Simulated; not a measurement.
# YP, r2SCAN: a self-consistent calculation at fixed positions

Program: an electronic-structure code (development build), plane waves with its own PAW datasets. The cell matches entry 1538593 of the Crystallography Open Database, at 1.022 times its volume per atom.

## Input

Lengths are in Å, energies in eV and positions fractional. Keys for the starting density, mixing and convergence are left out.

```yaml
crystal:
  lattice:
    - [0.0, 2.846811, 2.846811]
    - [2.846811, 0.0, 2.846811]
    - [2.846811, 2.846811, 0.0]
  atoms:
    - { symbol: "Y", position: [0.5, 0.5, 0.5] }
    - { symbol: P, position: [0.0, 0.0, 0.0] }
kpoints:
  mp_grid: { grid: [6, 6, 6], shift: [0.0, 0.0, 0.0] }
magnetization:
  spin_polarized: false
scf:
  occupations: { method: fermi_dirac }
  lower_state_search: "off"
hamiltonian:
  pseudopotentials: { kind: paw }
  xc: r2scan
basis:
  ecutwfc: 500
```

## Result

- Free energy: -4622.6543 eV per cell, -2311.3272 eV per atom (its zero depends on the PAW datasets)
- Energy extrapolated to zero smearing: -4622.6518 eV per cell
- Valence electrons: 16
- k-points at the start of the run: 16
- Spin: not polarised

Electrons near each atom are the smooth valence density's integral over a sphere (radii in Å: Y 1.40, P 1.39). The spheres may overlap, only waves up to 11 Å⁻¹ are summed, and the values aren't ionic charges.

| Atom | Electrons |
|---|---|
| Y 1 | 8.82 |
| P 2 | 4.67 |

Long-wave Fourier components of the smooth valence density, as the integral over the cell of the density times exp(-iG·r), in electrons:

| h k l | d, Å | Re | Im |
|---|---|---|---|
| 1 1 1 | 3.287 | -3.51 | 0.00 |
| 0 1 0 | 3.287 | -3.51 | 0.00 |
| 1 0 0 | 3.287 | -3.51 | 0.00 |
| 0 0 1 | 3.287 | -3.51 | 0.00 |
| 0 1 1 | 2.847 | 6.54 | 0.00 |
| 1 0 1 | 2.847 | 6.54 | 0.00 |
| 1 1 0 | 2.847 | 6.54 | 0.00 |
| 1 1 2 | 2.013 | 3.16 | 0.00 |
| 1 2 1 | 2.013 | 3.16 | 0.00 |
| 1 -1 0 | 2.013 | 3.16 | 0.00 |
| 2 1 1 | 2.013 | 3.16 | 0.00 |
| 0 1 -1 | 2.013 | 3.16 | 0.00 |
| 1 0 -1 | 2.013 | 3.16 | 0.00 |
| 1 -1 1 | 1.717 | -2.10 | 0.00 |

This state isn't known to be the ground state.
